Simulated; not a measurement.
# Ge2O10Na2Ta2, PBE: a self-consistent calculation at fixed positions

Program: an electronic-structure code (development build), plane waves with its own PAW datasets. The cell is disordered. It was generated, and needn't be a real material.

## Input

Lengths are in Å, energies in eV and positions fractional. Keys for the starting density, mixing and convergence are left out.

```yaml
crystal:
  lattice:
    - [5.434606, -0.592135, 0.682529]
    - [0.17854, 5.696763, -0.237353]
    - [0.581239, -0.769951, 7.272564]
  atoms:
    - { symbol: Ge, position: [0.70532, 0.696293, 0.602707] }
    - { symbol: Ge, position: [0.118357, 0.571183, 0.014132] }
    - { symbol: O, position: [0.468758, 0.018893, 0.092821] }
    - { symbol: O, position: [0.732209, 0.419597, 0.035903] }
    - { symbol: O, position: [0.537201, 0.044401, 0.673245] }
    - { symbol: O, position: [0.85654, 0.67452, 0.855141] }
    - { symbol: Na, position: [0.242503, 0.416667, 0.614167] }
    - { symbol: Na, position: [0.881954, 0.315179, 0.318842] }
    - { symbol: O, position: [0.520962, 0.621184, 0.920673] }
    - { symbol: O, position: [0.875528, 0.109863, 0.601717] }
    - { symbol: Ta, position: [0.127123, 0.047216, 0.913712] }
    - { symbol: Ta, position: [0.307034, 0.881561, 0.41016] }
    - { symbol: O, position: [0.452742, 0.304119, 0.247636] }
    - { symbol: O, position: [0.544535, 0.296823, 0.860092] }
    - { symbol: O, position: [0.66783, 0.947063, 0.862141] }
    - { symbol: O, position: [0.871807, 0.878102, 0.340596] }
kpoints:
  mp_grid: { grid: [4, 3, 3], shift: [0.5, 0.5, 0.5] }
magnetization:
  spin_polarized: false
scf:
  occupations: { method: fermi_dirac }
  lower_state_search: "off"
hamiltonian:
  pseudopotentials: { kind: paw }
  xc: pbe
basis:
  ecutwfc: 420
```

## Result

- Free energy: -37065.8765 eV per cell, -2316.6173 eV per atom (its zero depends on the PAW datasets)
- Energy extrapolated to zero smearing: -37065.6859 eV per cell
- Valence electrons: 132
- k-points at the start of the run: 18
- Spin: not polarised

Electrons near each atom are the smooth valence density's integral over a sphere (radii in Å: Ge 1.40, O 0.95, Na 1.40, Ta 1.40). The spheres may overlap, only waves up to 11 Å⁻¹ are summed, and the values aren't ionic charges.

| Atom | Electrons |
|---|---|
| Ge 1 | 12.68 |
| Ge 2 | 12.74 |
| O 3 | 5.34 |
| O 4 | 5.33 |
| O 5 | 5.44 |
| O 6 | 5.45 |
| Na 7 | 8.34 |
| Na 8 | 8.31 |
| O 9 | 5.39 |
| O 10 | 5.36 |
| Ta 11 | 10.55 |
| Ta 12 | 10.50 |
| O 13 | 5.30 |
| O 14 | 5.31 |
| O 15 | 5.40 |
| O 16 | 5.39 |

Long-wave Fourier components of the smooth valence density, as its integral over the cell times exp(-iG·r), in electrons:

| h k l | d, Å | Re | Im |
|---|---|---|---|
| 0 0 1 | 7.109 | 8.72 | 13.6 |
| 0 1 0 | 5.638 | 1.46 | 4.87 |
| 1 0 0 | 5.376 | -3.30 | 7.29 |
| 1 0 1 | 4.781 | -6.23 | -11.5 |
| 0 1 -1 | 4.725 | -2.15 | -3.72 |
| 0 1 1 | 4.162 | -16.9 | -2.32 |
| 1 -1 0 | 3.998 | -0.79 | -2.68 |
| 1 0 -1 | 3.921 | 8.33 | -0.04 |
| 1 -1 1 | 3.915 | -15.9 | 5.13 |
| 1 1 0 | 3.792 | -11.4 | 1.23 |
| 0 0 2 | 3.554 | 14.1 | 7.13 |
| 1 1 1 | 3.426 | -3.31 | -4.18 |
| 1 0 2 | 3.288 | 7.88 | -3.17 |
| 1 1 -1 | 3.270 | 5.55 | 17.2 |

This state isn't known to be the ground state.
